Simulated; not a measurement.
# Cd2Pr4, r2SCAN: a self-consistent calculation at fixed positions

Program: an electronic-structure code (development build), plane waves with its own PAW datasets. The cell is a known structure type with other elements put in, at an estimated volume. It was generated, and needn't be a real material.

## Input

Lengths are in Å, energies in eV and positions fractional. Keys for the starting density, mixing and convergence are left out.

```yaml
crystal:
  lattice:
    - [0.0, 0.0, 5.875221]
    - [3.830541, -3.830541, 2.937611]
    - [3.830541, 3.830541, -2.937611]
  atoms:
    - { symbol: Cd, position: [0.25, 0.0, 0.0] }
    - { symbol: Cd, position: [0.75, 0.0, 0.0] }
    - { symbol: Pr, position: [0.658, 0.5, 0.816] }
    - { symbol: Pr, position: [0.158, 0.184, 0.5] }
    - { symbol: Pr, position: [0.342, 0.5, 0.184] }
    - { symbol: Pr, position: [0.842, 0.816, 0.5] }
kpoints:
  mp_grid: { grid: [4, 4, 4], shift: [0.0, 0.0, 0.0] }
magnetization:
  spin_polarized: false
scf:
  occupations: { method: fermi_dirac }
  lower_state_search: standard
hamiltonian:
  pseudopotentials: { kind: paw }
  xc: r2scan
basis:
  ecutwfc: 500
```

## Result

- Free energy: -44326.3253 eV per cell, -7387.7209 eV per atom (its zero depends on the PAW datasets)
- Energy extrapolated to zero smearing: -44325.7414 eV per cell
- Valence electrons: 92
- k-points at the start of the run: 36 (the crystal's symmetry wasn't imposed)
- Spin: not polarised

Electrons near each atom are the smooth valence density's integral over a sphere (radii in Å: Cd 1.40, Pr 1.40). The spheres may overlap, only waves up to 11 Å⁻¹ are summed, and the values aren't ionic charges.

| Atom | Electrons |
|---|---|
| Cd 1 | 18.95 |
| Cd 2 | 18.95 |
| Pr 3 | 10.43 |
| Pr 4 | 10.43 |
| Pr 5 | 10.43 |
| Pr 6 | 10.43 |

Long-wave Fourier components of the smooth valence density, as its integral over the cell times exp(-iG·r), in electrons:

| h k l | d, Å | Re | Im |
|---|---|---|---|
| 0 1 0 | 5.417 | 23.4 | 0.00 |
| 0 0 1 | 5.417 | 23.4 | 0.00 |
| 0 1 1 | 3.830 | 19.0 | 0.00 |
| 0 1 -1 | 3.830 | 19.0 | 0.00 |
| 1 1 -2 | 2.960 | -16.6 | 0.00 |
| 1 2 -1 | 2.960 | 16.6 | 0.00 |
| 1 2 0 | 2.960 | -16.6 | 0.00 |
| 1 0 -2 | 2.960 | 16.6 | 0.00 |
| 1 1 1 | 2.960 | 16.6 | 0.00 |
| 1 -1 -1 | 2.960 | -16.6 | 0.00 |
| 1 0 1 | 2.960 | -16.6 | 0.00 |
| 1 -1 0 | 2.960 | 16.6 | 0.00 |
| 2 1 -1 | 2.938 | -5.14 | 0.00 |
| 0 2 0 | 2.709 | 27.9 | 0.00 |

This state isn't known to be the ground state.
